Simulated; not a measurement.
# Ba, r2SCAN: a self-consistent calculation at fixed positions

Program: an electronic-structure code (development build), plane waves with its own PAW datasets. The system is an isolated atom, molecule or cluster in a periodic box.

## Input

Lengths are in Å, energies in eV and positions fractional. Keys for the starting density, mixing and convergence are left out.

```yaml
crystal:
  lattice:
    - [9.044876, 0.0, 0.0]
    - [0.0, 11.052052, 0.0]
    - [0.0, 0.0, 8.397542]
  atoms:
    - { symbol: Ba, position: [0.066321, 0.229894, 0.899271] }
kpoints:
  mp_grid: { grid: [1, 1, 1], shift: [0.0, 0.0, 0.0] }
magnetization:
  spin_polarized: false
scf:
  occupations: { method: fermi_dirac }
  lower_state_search: "off"
hamiltonian:
  pseudopotentials: { kind: paw }
  xc: r2scan
basis:
  ecutwfc: 500
```

## Result

- Free energy: -5962.7123 eV per cell, -5962.7123 eV per atom (its zero depends on the PAW datasets)
- Energy extrapolated to zero smearing: -5962.7093 eV per cell
- Valence electrons: 10
- k-points at the start of the run: 1
- Spin: not polarised

Electrons near each atom are the smooth valence density's integral over a sphere (radii in Å: Ba 1.40). The spheres may overlap, only waves up to 11 Å⁻¹ are summed, and the values aren't ionic charges.

| Atom | Electrons |
|---|---|
| Ba 1 | 7.18 |

Long-wave Fourier components of the smooth valence density, as its integral over the cell times exp(-iG·r), in electrons:

| h k l | d, Å | Re | Im |
|---|---|---|---|
| 0 1 0 | 11.052 | 1.12 | -8.80 |
| 1 0 0 | 9.045 | 7.60 | -3.36 |
| 0 0 1 | 8.398 | 6.47 | 4.75 |
| 1 1 0 | 7.000 | -2.16 | -7.22 |
| 1 -1 0 | 7.000 | 3.89 | 6.45 |
| 0 1 1 | 6.686 | 5.03 | -5.30 |
| 0 1 -1 | 6.686 | -3.55 | -6.39 |
| 1 0 1 | 6.154 | 6.80 | 1.49 |
| 1 0 -1 | 6.154 | 3.47 | -6.04 |
| 0 2 0 | 5.526 | -6.46 | -1.67 |
| 1 1 1 | 5.377 | 2.16 | -6.05 |
| 1 1 -1 | 5.377 | -5.12 | -3.87 |
| 1 -1 1 | 5.377 | -0.58 | 6.39 |
| 1 -1 -1 | 5.377 | 5.93 | 2.47 |

This state isn't known to be the ground state.
